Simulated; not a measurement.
# Zn2Te2N4H8, a composed functional: a self-consistent calculation at fixed positions

Program: an electronic-structure code (development build), plane waves with its own PAW datasets. The cell is strained, with displaced atoms. It was generated, and needn't be a real material.

## Input

Lengths are in Å, energies in eV and positions fractional. Keys for the starting density, mixing and convergence are left out.

```yaml
crystal:
  lattice:
    - [4.316582, -0.02037, -0.015277]
    - [-0.033316, 6.842424, -0.045722]
    - [-1.18483, -0.0423, 7.306481]
  atoms:
    - { symbol: Zn, position: [0.773218, 0.95376, 0.540595] }
    - { symbol: Zn, position: [0.233797, 0.455346, 0.449587] }
    - { symbol: Te, position: [0.787064, 0.322557, 0.624087] }
    - { symbol: Te, position: [0.205622, 0.838428, 0.37859] }
    - { symbol: "N", position: [0.843442, 0.841919, 0.818535] }
    - { symbol: "N", position: [0.174084, 0.333095, 0.187727] }
    - { symbol: H, position: [0.817404, 0.69223, 0.808376] }
    - { symbol: H, position: [0.193079, 0.190233, 0.189516] }
    - { symbol: H, position: [0.06041, 0.875395, 0.882143] }
    - { symbol: H, position: [0.942089, 0.361649, 0.118819] }
    - { symbol: "N", position: [0.60342, 0.904892, 0.924267] }
    - { symbol: "N", position: [0.403625, 0.407339, 0.068251] }
    - { symbol: H, position: [0.600636, 0.035309, 0.921153] }
    - { symbol: H, position: [0.388925, 0.542808, 0.076925] }
    - { symbol: H, position: [0.75539, 0.873835, 0.05749] }
    - { symbol: H, position: [0.23829, 0.376289, 0.941225] }
kpoints:
  mp_grid: { grid: [4, 3, 3], shift: [0.5, 0.0, 0.5] }
magnetization:
  spin_polarized: false
scf:
  occupations: { method: fermi_dirac }
  lower_state_search: "off"
hamiltonian:
  pseudopotentials: { kind: paw }
  xc: { exchange: { rpbe: 0.15, rpw86: 0.85 }, correlation: pbe }
basis:
  ecutwfc: 420
```

## Result

- Free energy: -22422.5573 eV per cell, -1401.4098 eV per atom (its zero depends on the PAW datasets)
- Energy extrapolated to zero smearing: -22422.5573 eV per cell
- Valence electrons: 84
- k-points at the start of the run: 18
- Spin: not polarised

Electrons near each atom are the smooth valence density's integral over a sphere (radii in Å: Zn 1.40, Te 1.40, N 1.02, H 0.66). The spheres may overlap, only waves up to 11 Å⁻¹ are summed, and the values aren't ionic charges.

| Atom | Electrons |
|---|---|
| Zn 1 | 11.36 |
| Zn 2 | 11.29 |
| Te 3 | 14.21 |
| Te 4 | 14.23 |
| N 5 | 5.49 |
| N 6 | 5.40 |
| H 7 | 0.94 |
| H 8 | 1.04 |
| H 9 | 1.00 |
| H 10 | 0.87 |
| N 11 | 5.48 |
| N 12 | 5.36 |
| H 13 | 1.25 |
| H 14 | 1.15 |
| H 15 | 0.82 |
| H 16 | 0.84 |

Long-wave Fourier components of the smooth valence density, as its integral over the cell times exp(-iG·r), in electrons:

| h k l | d, Å | Re | Im |
|---|---|---|---|
| 0 0 1 | 7.302 | -24.8 | -0.32 |
| 0 1 0 | 6.842 | 1.45 | -0.65 |
| 0 1 -1 | 5.026 | -4.65 | -4.37 |
| 0 1 1 | 4.960 | 2.77 | 4.92 |
| 1 0 0 | 4.258 | 6.74 | -0.04 |
| 1 0 -1 | 3.972 | 19.4 | 0.02 |
| 0 0 2 | 3.651 | 16.6 | 1.39 |
| 1 -1 0 | 3.634 | -2.66 | 14.8 |
| 1 1 0 | 3.596 | 5.04 | 16.0 |
| 1 0 1 | 3.442 | -37.4 | -0.03 |
| 1 -1 -1 | 3.441 | 13.1 | -1.03 |
| 1 1 -1 | 3.430 | -13.7 | -3.12 |
| 0 2 0 | 3.421 | 3.56 | 42.1 |
| 0 1 -2 | 3.239 | 23.7 | -8.24 |

This state isn't known to be the ground state.
